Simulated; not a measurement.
# Dy2Pd6B2, PBE: a self-consistent calculation at fixed positions

Program: an electronic-structure code (development build), plane waves with its own PAW datasets. The cell is strained, with displaced atoms. It was generated, and needn't be a real material.

## Input

Lengths are in Å, energies in eV and positions fractional. Keys for the starting density, mixing and convergence are left out.

```yaml
crystal:
  lattice:
    - [8.545263, 0.036511, 0.102441]
    - [0.018255, 4.283953, -0.00526]
    - [0.05122, -0.00526, 4.220422]
  atoms:
    - { symbol: Dy, position: [0.005946, 0.996098, 0.965638] }
    - { symbol: Dy, position: [0.467064, 0.002449, 0.011464] }
    - { symbol: Pd, position: [0.996737, 0.49821, 0.526082] }
    - { symbol: Pd, position: [0.501542, 0.523925, 0.464828] }
    - { symbol: Pd, position: [0.254858, 0.972614, 0.493197] }
    - { symbol: Pd, position: [0.756596, 0.99644, 0.532293] }
    - { symbol: Pd, position: [0.229426, 0.521804, 0.066618] }
    - { symbol: Pd, position: [0.76595, 0.496694, 0.01466] }
    - { symbol: B, position: [0.249471, 0.511995, 0.496897] }
    - { symbol: B, position: [0.745297, 0.530992, 0.50535] }
kpoints:
  mp_grid: { grid: [2, 4, 4], shift: [0.0, 0.5, 0.5] }
magnetization:
  spin_polarized: false
scf:
  occupations: { method: fermi_dirac }
  lower_state_search: "off"
hamiltonian:
  pseudopotentials: { kind: paw }
  xc: pbe
basis:
  ecutwfc: 420
```

## Result

- Free energy: -63356.8131 eV per cell, -6335.6813 eV per atom (its zero depends on the PAW datasets)
- Energy extrapolated to zero smearing: -63355.9496 eV per cell
- Valence electrons: 154
- k-points at the start of the run: 16
- Spin: not polarised

Electrons near each atom are the smooth valence density's integral over a sphere (radii in Å: Dy 1.40, Pd 1.40, B 1.15). The spheres may overlap, only waves up to 11 Å⁻¹ are summed, and the values aren't ionic charges.

| Atom | Electrons |
|---|---|
| Dy 1 | 18.03 |
| Dy 2 | 17.98 |
| Pd 3 | 17.54 |
| Pd 4 | 17.51 |
| Pd 5 | 17.66 |
| Pd 6 | 17.47 |
| Pd 7 | 17.75 |
| Pd 8 | 17.48 |
| B 9 | 3.49 |
| B 10 | 3.23 |

Long-wave Fourier components of the smooth valence density, as its integral over the cell times exp(-iG·r), in electrons:

| h k l | d, Å | Re | Im |
|---|---|---|---|
| 1 0 0 | 8.543 | 4.39 | -3.95 |
| 0 1 0 | 4.284 | -1.69 | 7.17 |
| 2 0 0 | 4.272 | -2.31 | 6.53 |
| 0 0 1 | 4.220 | -2.64 | -3.46 |
| 1 1 0 | 3.843 | 1.15 | -5.42 |
| 1 0 1 | 3.820 | -5.05 | 6.22 |
| 1 -1 0 | 3.816 | -6.63 | -2.44 |
| 1 0 -1 | 3.748 | 10.5 | -11.1 |
| 2 0 1 | 3.039 | 4.41 | 7.04 |
| 2 1 0 | 3.038 | 3.72 | 4.13 |
| 2 -1 0 | 3.012 | 2.75 | 8.54 |
| 0 1 -1 | 3.010 | 4.42 | -13.0 |
| 0 1 1 | 3.002 | 6.38 | 7.17 |
| 2 0 -1 | 2.966 | 5.75 | -3.06 |

This state isn't known to be the ground state.
